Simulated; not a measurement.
# Mn2Tb4O8, a composed functional: a self-consistent calculation at fixed positions

Program: an electronic-structure code (development build), plane waves with its own PAW datasets. The cell is a known structure type with other elements put in, at an estimated volume. It was generated, and needn't be a real material.

## Input

Lengths are in Å, energies in eV and positions fractional. Keys for the starting density, mixing and convergence are left out.

```yaml
crystal:
  lattice:
    - [0.0, 4.756443, 4.756443]
    - [4.756443, 0.0, 4.756443]
    - [4.756443, 4.756443, 0.0]
  atoms:
    - { symbol: Mn, position: [0.0, 0.0, 0.0] }
    - { symbol: Mn, position: [0.25, 0.25, 0.25] }
    - { symbol: Tb, position: [0.625, 0.625, 0.625] }
    - { symbol: Tb, position: [0.125, 0.625, 0.625] }
    - { symbol: Tb, position: [0.625, 0.625, 0.125] }
    - { symbol: Tb, position: [0.625, 0.125, 0.625] }
    - { symbol: O, position: [0.389, 0.389, 0.389] }
    - { symbol: O, position: [0.417, 0.861, 0.861] }
    - { symbol: O, position: [0.389, 0.389, 0.833] }
    - { symbol: O, position: [0.861, 0.417, 0.861] }
    - { symbol: O, position: [0.833, 0.389, 0.389] }
    - { symbol: O, position: [0.861, 0.861, 0.861] }
    - { symbol: O, position: [0.389, 0.833, 0.389] }
    - { symbol: O, position: [0.861, 0.861, 0.417] }
kpoints:
  mp_grid: { grid: [4, 4, 4], shift: [0.0, 0.0, 0.0] }
magnetization:
  spin_polarized: false
scf:
  occupations: { method: fermi_dirac, width: 0.0934 }
hamiltonian:
  pseudopotentials: { kind: paw }
  xc: { exchange: r2scan, correlation: pbe }
basis:
  ecutwfc: 500
```

## Result

- Free energy: -52168.1149 eV per cell, -3726.2939 eV per atom (its zero depends on the PAW datasets)
- Energy extrapolated to zero smearing: -52167.9990 eV per cell
- Valence electrons: 154
- k-points at the start of the run: 36 (the crystal's symmetry wasn't imposed)
- Spin: not polarised

Electrons near each atom are the smooth valence density's integral over a sphere (radii in Å: Mn 1.40, Tb 1.40, O 0.95). The spheres may overlap, only waves up to 11 Å⁻¹ are summed, and the values aren't ionic charges.

| Atom | Electrons |
|---|---|
| Mn 1 | 13.71 |
| Mn 2 | 13.71 |
| Tb 3 | 17.03 |
| Tb 4 | 17.03 |
| Tb 5 | 17.03 |
| Tb 6 | 17.03 |
| O 7 | 5.74 |
| O 8 | 5.74 |
| O 9 | 5.74 |
| O 10 | 5.74 |
| O 11 | 5.73 |
| O 12 | 5.74 |
| O 13 | 5.74 |
| O 14 | 5.74 |

Long-wave Fourier components of the smooth valence density, as its integral over the cell times exp(-iG·r), in electrons:

| h k l | d, Å | Re | Im |
|---|---|---|---|
| 0 0 1 | 5.492 | -13.5 | 13.5 |
| 0 1 0 | 5.492 | -13.5 | 13.5 |
| 1 0 0 | 5.492 | -13.6 | 13.6 |
| 1 1 1 | 5.492 | -13.5 | -13.5 |
| 0 1 1 | 4.756 | 0.00 | -0.06 |
| 1 0 1 | 4.756 | 0.00 | 0.06 |
| 1 1 0 | 4.756 | 0.00 | 0.06 |
| 1 2 1 | 3.363 | 23.1 | 0.00 |
| 2 1 1 | 3.363 | 23.1 | 0.00 |
| 0 1 -1 | 3.363 | 23.1 | 0.00 |
| 1 0 -1 | 3.363 | 23.1 | 0.00 |
| 1 1 2 | 3.363 | 23.1 | 0.00 |
| 1 -1 0 | 3.363 | 23.1 | 0.00 |
| 1 1 -1 | 2.868 | 24.7 | -24.7 |

This state isn't known to be the ground state.
